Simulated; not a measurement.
# Gd2Pd2K2O6, PBE: a self-consistent calculation at fixed positions

Program: an electronic-structure code (development build), plane waves with its own PAW datasets. The cell is strained, with displaced atoms. It was generated, and needn't be a real material.

## Input

Lengths are in Å, energies in eV and positions fractional. Keys for the starting density, mixing and convergence are left out.

```yaml
crystal:
  lattice:
    - [-0.086189, 3.977666, -0.025185]
    - [6.742908, -2.132362, 0.091375]
    - [1.791195, 0.005462, -7.283619]
  atoms:
    - { symbol: Gd, position: [0.64296, 0.306474, 0.926155] }
    - { symbol: Gd, position: [0.320143, 0.682477, 0.058287] }
    - { symbol: Pd, position: [0.021793, 0.031072, 0.206955] }
    - { symbol: Pd, position: [0.983434, 0.000766, 0.803068] }
    - { symbol: K, position: [0.350928, 0.697895, 0.605943] }
    - { symbol: K, position: [0.606783, 0.289116, 0.44782] }
    - { symbol: O, position: [0.888419, 0.701219, 0.842982] }
    - { symbol: O, position: [0.159179, 0.319403, 0.121914] }
    - { symbol: O, position: [0.472247, 0.985247, 0.8144] }
    - { symbol: O, position: [0.450436, 0.016732, 0.192782] }
    - { symbol: O, position: [0.230636, 0.32076, 0.701738] }
    - { symbol: O, position: [0.84832, 0.698242, 0.262268] }
kpoints:
  mp_grid: { grid: [5, 3, 3], shift: [0.0, 0.5, 0.5] }
magnetization:
  spin_polarized: false
scf:
  occupations: { method: fermi_dirac }
  lower_state_search: "off"
hamiltonian:
  pseudopotentials: { kind: paw }
  xc: pbe
basis:
  ecutwfc: 420
```

## Result

- Free energy: -39081.2086 eV per cell, -3256.7674 eV per atom (its zero depends on the PAW datasets)
- Energy extrapolated to zero smearing: -39080.3988 eV per cell
- Valence electrons: 126
- k-points at the start of the run: 23
- Spin: not polarised

Electrons near each atom are the smooth valence density's integral over a sphere (radii in Å: Gd 1.40, Pd 1.40, K 1.40, O 0.95). The spheres may overlap, only waves up to 11 Å⁻¹ are summed, and the values aren't ionic charges.

| Atom | Electrons |
|---|---|
| Gd 1 | 15.83 |
| Gd 2 | 15.80 |
| Pd 3 | 18.00 |
| Pd 4 | 17.66 |
| K 5 | 7.91 |
| K 6 | 7.88 |
| O 7 | 5.64 |
| O 8 | 5.69 |
| O 9 | 5.69 |
| O 10 | 5.76 |
| O 11 | 5.58 |
| O 12 | 5.53 |

Long-wave Fourier components of the smooth valence density, as its integral over the cell times exp(-iG·r), in electrons:

| h k l | d, Å | Re | Im |
|---|---|---|---|
| 0 0 1 | 7.304 | 34.9 | 3.95 |
| 0 1 0 | 6.520 | 18.8 | -3.31 |
| 0 1 1 | 5.529 | 7.67 | -0.35 |
| 0 1 -1 | 4.393 | 1.89 | 2.14 |
| 1 -1 0 | 3.850 | 8.76 | -3.75 |
| 1 0 0 | 3.756 | 5.70 | -7.36 |
| 0 0 2 | 3.652 | -17.1 | -1.29 |
| 0 1 2 | 3.549 | -20.9 | 1.90 |
| 1 -1 -1 | 3.487 | -3.41 | 1.38 |
| 1 0 1 | 3.449 | -1.00 | -5.72 |
| 1 -1 1 | 3.330 | -1.02 | -0.55 |
| 0 2 1 | 3.266 | -10.4 | -4.09 |
| 0 2 0 | 3.260 | -5.97 | -5.10 |
| 1 0 -1 | 3.240 | 7.17 | 0.93 |

This state isn't known to be the ground state.
